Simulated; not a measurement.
# Cu2Ca2S4, a composed functional: a self-consistent calculation at fixed positions

Program: an electronic-structure code (development build), plane waves with its own PAW datasets. The cell is a known structure type with other elements put in, at an estimated volume. It was generated, and needn't be a real material.

## Input

Lengths are in Å, energies in eV and positions fractional. Keys for the starting density, mixing and convergence are left out.

```yaml
crystal:
  lattice:
    - [0.0, 5.659417, 0.0]
    - [5.659417, 0.0, 0.0]
    - [2.829708, 2.829708, -5.577978]
  atoms:
    - { symbol: Cu, position: [0.0, 0.0, 0.0] }
    - { symbol: Cu, position: [0.75, 0.25, 0.5] }
    - { symbol: Ca, position: [0.5, 0.5, 0.0] }
    - { symbol: Ca, position: [0.25, 0.75, 0.5] }
    - { symbol: S, position: [0.375, 0.3779, 0.75] }
    - { symbol: S, position: [0.6221, 0.125, 0.25] }
    - { symbol: S, position: [0.875, 0.8721, 0.75] }
    - { symbol: S, position: [0.1279, 0.625, 0.25] }
kpoints:
  mp_grid: { grid: [4, 4, 3], shift: [0.0, 0.0, 0.0] }
magnetization:
  spin_polarized: false
scf:
  occupations: { method: tetrahedron }
  lower_state_search: "off"
hamiltonian:
  pseudopotentials: { kind: paw }
  xc: { exchange: r2scan, correlation: pbesol }
basis:
  ecutwfc: 500
```

## Result

- Free energy: -20562.1743 eV per cell, -2570.2718 eV per atom (its zero depends on the PAW datasets)
- Valence electrons: 82
- k-points at the start of the run: 17
- Spin: not polarised

Electrons near each atom are the smooth valence density's integral over a sphere (radii in Å: Cu 1.40, Ca 1.40, S 1.32). The spheres may overlap, only waves up to 11 Å⁻¹ are summed, and the values aren't ionic charges.

| Atom | Electrons |
|---|---|
| Cu 1 | 18.21 |
| Cu 2 | 18.21 |
| Ca 3 | 8.85 |
| Ca 4 | 8.85 |
| S 5 | 5.48 |
| S 6 | 5.49 |
| S 7 | 5.49 |
| S 8 | 5.48 |

Long-wave Fourier components of the smooth valence density, as its integral over the cell times exp(-iG·r), in electrons:

| h k l | d, Å | Re | Im |
|---|---|---|---|
| 0 1 0 | 5.047 | 9.11 | -9.11 |
| 0 1 1 | 5.047 | 9.11 | 9.11 |
| 1 0 0 | 5.047 | 9.11 | 9.11 |
| 1 0 1 | 5.047 | 9.11 | -9.11 |
| 1 1 0 | 3.252 | 42.0 | 12.3 |
| 1 1 2 | 3.252 | 42.0 | -12.3 |
| 1 -1 1 | 3.252 | 42.0 | 12.3 |
| 1 -1 -1 | 3.252 | 42.0 | -12.3 |
| 0 1 -1 | 3.108 | 8.91 | 8.91 |
| 1 0 -1 | 3.108 | 8.91 | -8.91 |
| 0 1 2 | 3.108 | 8.90 | -8.91 |
| 1 0 2 | 3.108 | 8.91 | 8.90 |
| 0 2 1 | 2.830 | 29.6 | 0.00 |
| 2 0 1 | 2.830 | 29.6 | 0.00 |

This state isn't known to be the ground state.
